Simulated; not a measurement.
# AuGa2, PBE with spin-orbit coupling: a self-consistent calculation at fixed positions

Program: an electronic-structure code (development build), plane waves with its own PAW datasets. The cell matches entry 9009000 of the Crystallography Open Database, at 1.036 times its volume per atom.

## Input

Lengths are in Å, energies in eV and positions fractional. Keys for the starting density, mixing and convergence are left out.

```yaml
crystal:
  lattice:
    - [0.0, 3.067685, 3.067685]
    - [3.067685, 0.0, 3.067685]
    - [3.067685, 3.067685, 0.0]
  atoms:
    - { symbol: Au, position: [0.0, 0.0, 0.0] }
    - { symbol: Ga, position: [0.25, 0.25, 0.25] }
    - { symbol: Ga, position: [0.75, 0.75, 0.75] }
kpoints:
  mp_grid: { grid: [5, 5, 5], shift: [0.0, 0.0, 0.0] }
magnetization:
  noncollinear: true
  spin_orbit: true
scf:
  occupations: { method: fermi_dirac, width: 0.0108 }
hamiltonian:
  pseudopotentials: { kind: paw_fr }
  xc: pbe
basis:
  ecutwfc: 420
```

## Result

- Free energy: -20753.7614 eV per cell, -6917.9205 eV per atom (its zero depends on the PAW datasets)
- Energy extrapolated to zero smearing: -20753.7598 eV per cell
- Valence electrons: 45
- k-points at the start of the run: 10
- Spin: spinor wavefunctions, with every site's spin moment under 0.01 μB

Electrons near each atom are the smooth valence density's integral over a sphere (radii in Å: Au 1.40, Ga 1.40). The spheres may overlap, only waves up to 11 Å⁻¹ are summed, and the values aren't ionic charges.

| Atom | Electrons |
|---|---|
| Au 1 | 18.12 |
| Ga 2 | 11.93 |
| Ga 3 | 11.93 |

Long-wave Fourier components of the smooth valence density, as its integral over the cell times exp(-iG·r), in electrons:

| h k l | d, Å | Re | Im |
|---|---|---|---|
| 0 1 0 | 3.542 | 13.3 | 0.00 |
| 1 0 0 | 3.542 | 13.3 | 0.00 |
| 0 0 1 | 3.542 | 13.3 | 0.00 |
| 1 1 1 | 3.542 | 13.3 | 0.00 |
| 0 1 1 | 3.068 | -6.43 | 0.00 |
| 1 0 1 | 3.068 | -6.43 | 0.00 |
| 1 1 0 | 3.068 | -6.43 | 0.00 |
| 0 1 -1 | 2.169 | 22.6 | 0.00 |
| 1 0 -1 | 2.169 | 22.6 | 0.00 |
| 1 1 2 | 2.169 | 22.6 | 0.00 |
| 1 2 1 | 2.169 | 22.6 | 0.00 |
| 1 -1 0 | 2.169 | 22.6 | 0.00 |
| 2 1 1 | 2.169 | 22.6 | 0.00 |
| 0 2 1 | 1.850 | 6.00 | 0.00 |

This state isn't known to be the ground state.
